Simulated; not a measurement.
# LiZn, a composed functional: a self-consistent calculation at fixed positions

Program: an electronic-structure code (development build), plane waves with its own PAW datasets. The cell is a known structure type with other elements put in, at an estimated volume. It was generated, and needn't be a real material.

## Input

Lengths are in Å, energies in eV and positions fractional. Keys for the starting density, mixing and convergence are left out.

```yaml
crystal:
  lattice:
    - [2.950413, 0.0, 0.0]
    - [0.0, 2.950413, 0.0]
    - [0.0, 0.0, 2.950413]
  atoms:
    - { symbol: Li, position: [0.0, 0.0, 0.0] }
    - { symbol: Zn, position: [0.5, 0.5, 0.5] }
kpoints:
  mp_grid: { grid: [4, 4, 4], shift: [0, 0, 0] }
magnetization:
  spin_polarized: false
scf:
  occupations: { method: fermi_dirac }
hamiltonian:
  pseudopotentials: { kind: paw }
  xc:
    exchange: pbe
    correlation: pbe
    exx: { coeff: 0.122, omega: 0.231 }
basis:
  ecutwfc: 420
```

## Result

The hybrid ran on the mesh above. Its free energy and density were then corrected to a 6×6×6 mesh, by adding the change that a PBE run showed between the two meshes.

- Free energy: -3523.9589 eV per cell, -1761.9795 eV per atom (its zero depends on the PAW datasets)
- Valence electrons: 15
- k-points at the start of the run: 10
- Spin: not polarised

Electrons near each atom are the smooth valence density's integral over a sphere (radii in Å: Li 1.40, Zn 1.40). The spheres may overlap, only waves up to 11 Å⁻¹ are summed, and the values aren't ionic charges.

| Atom | Electrons |
|---|---|
| Li 1 | 3.31 |
| Zn 2 | 11.29 |

Long-wave Fourier components of the smooth valence density, as the integral over the cell of the density times exp(-iG·r), in electrons:

| h k l | d, Å | Re | Im |
|---|---|---|---|
| 0 0 1 | 2.950 | -6.47 | 0.00 |
| 0 1 0 | 2.950 | -6.47 | 0.00 |
| 1 0 0 | 2.950 | -6.47 | 0.00 |
| 0 1 1 | 2.086 | 8.09 | 0.00 |
| 0 1 -1 | 2.086 | 8.09 | 0.00 |
| 1 0 1 | 2.086 | 8.09 | 0.00 |
| 1 0 -1 | 2.086 | 8.09 | 0.00 |
| 1 1 0 | 2.086 | 8.09 | 0.00 |
| 1 -1 0 | 2.086 | 8.09 | 0.00 |
| 1 1 1 | 1.703 | -4.17 | 0.00 |
| 1 1 -1 | 1.703 | -4.17 | 0.00 |
| 1 -1 1 | 1.703 | -4.17 | 0.00 |
| 1 -1 -1 | 1.703 | -4.17 | 0.00 |
| 0 0 2 | 1.475 | 6.00 | 0.00 |

This state isn't known to be the ground state.
